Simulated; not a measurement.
# H4Ti2Fe2, PBE: a self-consistent calculation at fixed positions

Program: an electronic-structure code (development build), plane waves with its own PAW datasets. The cell is disordered. It was generated, and needn't be a real material.

## Input

Lengths are in Å, energies in eV and positions fractional. Keys for the starting density, mixing and convergence are left out.

```yaml
crystal:
  lattice:
    - [3.577702, 0.552404, -0.383274]
    - [0.473323, 4.42747, -0.149216]
    - [0.402368, 0.401267, 4.253249]
  atoms:
    - { symbol: H, position: [0.724407, 0.426692, 0.002658] }
    - { symbol: Ti, position: [0.396382, 0.060586, 0.085808] }
    - { symbol: Ti, position: [0.631059, 0.709266, 0.623872] }
    - { symbol: H, position: [0.993441, 0.951344, 0.302098] }
    - { symbol: H, position: [0.526805, 0.42675, 0.199911] }
    - { symbol: H, position: [0.036564, 0.905361, 0.615121] }
    - { symbol: Fe, position: [0.057655, 0.623437, 0.098885] }
    - { symbol: Fe, position: [0.645107, 0.215336, 0.563773] }
kpoints:
  mp_grid: { grid: [5, 4, 4], shift: [0.5, 0.0, 0.0] }
magnetization:
  spin_polarized: false
scf:
  occupations: { method: fermi_dirac }
  lower_state_search: "off"
hamiltonian:
  pseudopotentials: { kind: paw }
  xc: pbe
basis:
  ecutwfc: 420
```

## Result

- Free energy: -14020.7440 eV per cell, -1752.5930 eV per atom (its zero depends on the PAW datasets)
- Energy extrapolated to zero smearing: -14020.6628 eV per cell
- Valence electrons: 60
- k-points at the start of the run: 42
- Spin: not polarised

Electrons near each atom are the smooth valence density's integral over a sphere (radii in Å: H 0.66, Ti 1.40, Fe 1.40). The spheres may overlap, only waves up to 11 Å⁻¹ are summed, and the values aren't ionic charges.

| Atom | Electrons |
|---|---|
| H 1 | 0.69 |
| Ti 2 | 11.26 |
| Ti 3 | 11.45 |
| H 4 | 0.71 |
| H 5 | 0.73 |
| H 6 | 0.67 |
| Fe 7 | 16.10 |
| Fe 8 | 16.24 |

Long-wave Fourier components of the smooth valence density, as its integral over the cell times exp(-iG·r), in electrons:

| h k l | d, Å | Re | Im |
|---|---|---|---|
| 0 1 0 | 4.292 | -0.50 | 1.75 |
| 0 0 1 | 4.280 | 0.09 | -1.82 |
| 1 0 0 | 3.516 | -7.53 | 7.19 |
| 1 1 0 | 3.149 | -6.70 | 11.6 |
| 0 1 1 | 3.146 | -0.85 | 10.3 |
| 0 1 -1 | 2.928 | -5.56 | 7.52 |
| 1 0 -1 | 2.739 | 23.2 | -8.78 |
| 1 0 1 | 2.695 | 1.17 | -25.7 |
| 1 1 1 | 2.583 | -7.08 | 7.22 |
| 1 1 -1 | 2.492 | -17.5 | -3.04 |
| 1 -1 0 | 2.429 | -14.7 | -11.9 |
| 1 -1 -1 | 2.161 | -0.36 | -11.1 |
| 0 2 0 | 2.146 | -7.60 | -17.5 |
| 0 0 2 | 2.140 | 11.4 | -25.2 |

This state isn't known to be the ground state.
